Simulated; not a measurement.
# Ru2ZnTe4, r2SCANh: a self-consistent calculation at fixed positions

Program: an electronic-structure code (development build), plane waves with its own PAW datasets. The cell is a known structure type with other elements put in, at an estimated volume. It was generated, and needn't be a real material.

## Input

Lengths are in Å, energies in eV and positions fractional. Keys for the starting density, mixing and convergence are left out.

```yaml
crystal:
  lattice:
    - [0.0, 5.919761, 0.0]
    - [5.919761, 0.0, 0.0]
    - [2.959881, 2.959881, -6.02883]
  atoms:
    - { symbol: Ru, position: [0.5, 0.5, 0.0] }
    - { symbol: Zn, position: [0.0, 0.0, 0.0] }
    - { symbol: Ru, position: [0.75, 0.25, 0.5] }
    - { symbol: Te, position: [0.375, 0.375, 0.75] }
    - { symbol: Te, position: [0.625, 0.125, 0.25] }
    - { symbol: Te, position: [0.875, 0.875, 0.75] }
    - { symbol: Te, position: [0.125, 0.625, 0.25] }
kpoints:
  mp_grid: { grid: [2, 2, 2], shift: [0, 0, 0] }
magnetization:
  spin_polarized: false
scf:
  occupations: { method: fermi_dirac }
hamiltonian:
  pseudopotentials: { kind: paw }
  xc: r2scanh
basis:
  ecutwfc: 500
```

## Result

The hybrid ran on the mesh above. Its free energy and density were then corrected to a 4×4×3 mesh, by adding the change that an r2SCAN run showed between the two meshes.

- Free energy: -43083.6356 eV per cell, -6154.8051 eV per atom (its zero depends on the PAW datasets)
- Valence electrons: 108
- k-points at the start of the run: 4
- Spin: not polarised

Electrons near each atom are the smooth valence density's integral over a sphere (radii in Å: Ru 1.40, Zn 1.40, Te 1.40). The spheres may overlap, only waves up to 11 Å⁻¹ are summed, and the values aren't ionic charges.

| Atom | Electrons |
|---|---|
| Ru 1 | 15.12 |
| Zn 2 | 11.40 |
| Ru 3 | 15.13 |
| Te 4 | 14.18 |
| Te 5 | 14.18 |
| Te 6 | 14.18 |
| Te 7 | 14.18 |

Long-wave Fourier components of the smooth valence density, as its integral over the cell times exp(-iG·r), in electrons:

| h k l | d, Å | Re | Im |
|---|---|---|---|
| 0 0 1 | 6.029 | 10.7 | 0.00 |
| 0 1 0 | 5.314 | -2.99 | -13.4 |
| 0 1 1 | 5.314 | -2.99 | 13.4 |
| 1 0 0 | 5.314 | -2.99 | 13.4 |
| 1 0 1 | 5.314 | -2.99 | -13.4 |
| 1 1 1 | 4.186 | 9.70 | 0.00 |
| 1 -1 0 | 4.186 | 9.70 | 0.00 |
| 1 1 2 | 3.438 | 30.6 | -41.7 |
| 1 1 0 | 3.438 | 30.6 | 41.7 |
| 1 -1 1 | 3.438 | 30.6 | 41.7 |
| 1 -1 -1 | 3.438 | 30.6 | -41.7 |
| 0 1 2 | 3.325 | -1.59 | -10.4 |
| 1 0 2 | 3.325 | -1.59 | 10.4 |
| 0 1 -1 | 3.325 | -1.59 | 10.4 |

This state isn't known to be the ground state.
